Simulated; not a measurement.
# Au9Mn4, a composed functional: a self-consistent calculation at fixed positions

Program: an electronic-structure code (development build), plane waves with its own PAW datasets. The cell is a crystal's, with a point defect. It was generated, and needn't be a real material.

## Input

Lengths are in Å, energies in eV and positions fractional. Keys for the starting density, mixing and convergence are left out.

```yaml
crystal:
  lattice:
    - [8.970687, 0.008307, 0.009039]
    - [0.003575, 3.868545, 0.00223]
    - [-0.825931, 0.002851, 6.279109]
  atoms:
    - { symbol: Au, position: [0.426027, 0.99153, 0.281989] }
    - { symbol: Au, position: [0.935368, 0.502832, 0.289175] }
    - { symbol: Mn, position: [0.492399, 0.510999, 0.998088] }
    - { symbol: Au, position: [0.571761, 0.994678, 0.72261] }
    - { symbol: Au, position: [0.20817, 0.484602, 0.137762] }
    - { symbol: Mn, position: [0.993697, 0.98032, 0.984354] }
    - { symbol: Au, position: [0.281595, 0.988001, 0.848866] }
    - { symbol: Au, position: [0.078497, 0.469946, 0.719963] }
    - { symbol: Au, position: [0.705308, 0.975672, 0.141831] }
    - { symbol: Mn, position: [0.648197, 0.495967, 0.420947] }
    - { symbol: Mn, position: [0.149924, 0.998634, 0.401336] }
    - { symbol: Au, position: [0.343538, 0.472329, 0.578057] }
    - { symbol: Au, position: [0.79688, 0.484351, 0.851672] }
kpoints:
  mp_grid: { grid: [2, 5, 3], shift: [0.5, 0.0, 0.5] }
magnetization:
  spin_polarized: false
scf:
  occupations: { method: fermi_dirac, width: 0.0696 }
  lower_state_search: "off"
hamiltonian:
  pseudopotentials: { kind: paw }
  xc: { exchange: r2scan, correlation: pbesol }
basis:
  ecutwfc: 500
```

## Result

- Free energy: -134218.4780 eV per cell, -10324.4983 eV per atom (its zero depends on the PAW datasets)
- Energy extrapolated to zero smearing: -134218.3397 eV per cell
- Valence electrons: 231
- k-points at the start of the run: 15
- Spin: not polarised

Electrons near each atom are the smooth valence density's integral over a sphere (radii in Å: Au 1.40, Mn 1.40). The spheres may overlap, only waves up to 11 Å⁻¹ are summed, and the values aren't ionic charges.

| Atom | Electrons |
|---|---|
| Au 1 | 18.02 |
| Au 2 | 17.91 |
| Mn 3 | 14.34 |
| Au 4 | 17.95 |
| Au 5 | 18.08 |
| Mn 6 | 14.32 |
| Au 7 | 18.11 |
| Au 8 | 18.03 |
| Au 9 | 17.98 |
| Mn 10 | 14.13 |
| Mn 11 | 14.37 |
| Au 12 | 18.08 |
| Au 13 | 17.93 |

Long-wave Fourier components of the smooth valence density, as its integral over the cell times exp(-iG·r), in electrons:

| h k l | d, Å | Re | Im |
|---|---|---|---|
| 1 0 0 | 8.895 | -8.54 | -17.2 |
| 0 0 1 | 6.280 | 17.1 | -3.36 |
| 1 0 -1 | 5.475 | 2.91 | 13.9 |
| 1 0 1 | 4.843 | 13.3 | 7.65 |
| 2 0 0 | 4.448 | -3.45 | -10.5 |
| 2 0 -1 | 3.874 | -5.83 | 7.93 |
| 0 1 0 | 3.869 | -13.7 | -1.05 |
| 1 1 0 | 3.550 | -21.6 | -8.22 |
| 1 -1 0 | 3.545 | -14.1 | -3.44 |
| 2 0 1 | 3.426 | 0.92 | 7.15 |
| 0 1 1 | 3.295 | 16.2 | -1.29 |
| 0 1 -1 | 3.292 | 7.39 | 10.6 |
| 1 1 -1 | 3.160 | 3.06 | 7.22 |
| 1 -1 -1 | 3.159 | 3.78 | 12.2 |

This state isn't known to be the ground state.
